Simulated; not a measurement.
# Ru3Nd, PBE: a self-consistent calculation at fixed positions

Program: an electronic-structure code (development build), plane waves with its own PAW datasets. The cell is a known structure type with other elements put in, then strained and with its atoms displaced. It was generated, and needn't be a real material.

## Input

Lengths are in Å, energies in eV and positions fractional. Keys for the starting density, mixing and convergence are left out.

```yaml
crystal:
  lattice:
    - [3.99338, -0.011833, 0.034951]
    - [-0.011833, 4.017384, 0.016265]
    - [0.034951, 0.016265, 4.078793]
  atoms:
    - { symbol: Ru, position: [0.985696, 0.505275, 0.473543] }
    - { symbol: Ru, position: [0.467654, 0.007603, 0.451939] }
    - { symbol: Ru, position: [0.501343, 0.495406, 0.011915] }
    - { symbol: Nd, position: [0.99059, 0.002143, 0.008256] }
kpoints:
  mp_grid: { grid: [5, 5, 5], shift: [0.5, 0.5, 0.5] }
magnetization:
  spin_polarized: false
scf:
  occupations: { method: fermi_dirac }
  lower_state_search: "off"
hamiltonian:
  pseudopotentials: { kind: paw }
  xc: pbe
basis:
  ecutwfc: 420
```

## Result

- Free energy: -24965.7221 eV per cell, -6241.4305 eV per atom (its zero depends on the PAW datasets)
- Energy extrapolated to zero smearing: -24965.5726 eV per cell
- Valence electrons: 62
- k-points at the start of the run: 63
- Spin: not polarised

Electrons near each atom are the smooth valence density's integral over a sphere (radii in Å: Ru 1.40, Nd 1.40). The spheres may overlap, only waves up to 11 Å⁻¹ are summed, and the values aren't ionic charges.

| Atom | Electrons |
|---|---|
| Ru 1 | 15.20 |
| Ru 2 | 15.24 |
| Ru 3 | 15.23 |
| Nd 4 | 12.06 |

Long-wave Fourier components of the smooth valence density, as its integral over the cell times exp(-iG·r), in electrons:

| h k l | d, Å | Re | Im |
|---|---|---|---|
| 0 0 1 | 4.078 | -2.31 | -6.98 |
| 0 1 0 | 4.017 | -3.00 | -0.64 |
| 1 0 0 | 3.993 | -2.81 | -0.71 |
| 1 0 1 | 2.878 | -3.93 | 2.96 |
| 0 1 1 | 2.874 | -2.89 | -1.10 |
| 0 1 -1 | 2.850 | -2.68 | 0.63 |
| 1 -1 0 | 2.841 | -2.77 | -3.32 |
| 1 0 -1 | 2.829 | -3.13 | -0.13 |
| 1 1 0 | 2.824 | -2.99 | -1.48 |
| 1 1 1 | 2.341 | 25.3 | 4.42 |
| 1 -1 1 | 2.338 | 24.7 | 5.18 |
| 1 -1 -1 | 2.324 | 25.9 | 0.12 |
| 1 1 -1 | 2.302 | 25.4 | -0.74 |
| 0 0 2 | 2.039 | 19.5 | 4.05 |

This state isn't known to be the ground state.
